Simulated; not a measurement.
# Cd2, r2SCAN: a self-consistent calculation at fixed positions

Program: an electronic-structure code (development build), plane waves with its own PAW datasets. The cell matches entry 9008490 of the Crystallography Open Database, at 1.012 times its volume per atom.

## Input

Lengths are in Å, energies in eV and positions fractional. Keys for the starting density, mixing and convergence are left out.

```yaml
crystal:
  lattice:
    - [2.99070488, 0.0, 0.0]
    - [-1.49535746, 2.59002932, 0.0]
    - [0.0, 0.0, 5.63996861]
  atoms:
    - { symbol: Cd, position: [0.33333, 0.66667, 0.25] }
    - { symbol: Cd, position: [0.66666, 0.33333, 0.75] }
kpoints:
  mp_grid: { grid: [7, 7, 3], shift: [0.0, 0.0, 0.5] }
magnetization:
  spin_polarized: false
scf:
  occupations: { method: methfessel_paxton, width: 0.0611 }
  lower_state_search: "off"
hamiltonian:
  pseudopotentials: { kind: paw }
  xc: r2scan
basis:
  ecutwfc: 500
```

## Result

- Free energy: -16536.3973 eV per cell, -8268.1987 eV per atom (its zero depends on the PAW datasets)
- Energy extrapolated to zero smearing: -16536.3971 eV per cell
- Valence electrons: 40
- k-points at the start of the run: 16
- Spin: not polarised

Electrons near each atom are the smooth valence density's integral over a sphere (radii in Å: Cd 1.40). The spheres may overlap, only waves up to 11 Å⁻¹ are summed, and the values aren't ionic charges.

| Atom | Electrons |
|---|---|
| Cd 1 | 18.74 |
| Cd 2 | 18.74 |

Long-wave Fourier components of the smooth valence density, as its integral over the cell times exp(-iG·r), in electrons:

| h k l | d, Å | Re | Im |
|---|---|---|---|
| 0 0 2 | 2.820 | -25.8 | 0.00 |
| 0 1 0 | 2.590 | -12.0 | 0.00 |
| 1 0 0 | 2.590 | -12.0 | 0.00 |
| 1 -1 0 | 2.590 | -12.0 | 0.00 |
| 0 1 1 | 2.354 | 19.1 | 0.00 |
| 0 1 -1 | 2.354 | -19.1 | 0.00 |
| 1 0 1 | 2.354 | -19.1 | 0.00 |
| 1 0 -1 | 2.354 | 19.1 | 0.00 |
| 1 -1 1 | 2.354 | 19.1 | 0.00 |
| 1 -1 -1 | 2.354 | -19.1 | 0.00 |
| 1 -1 2 | 1.907 | 8.71 | 0.00 |
| 1 -1 -2 | 1.907 | 8.71 | 0.00 |
| 0 1 2 | 1.907 | 8.71 | 0.00 |
| 0 1 -2 | 1.907 | 8.71 | 0.00 |

This state isn't known to be the ground state.
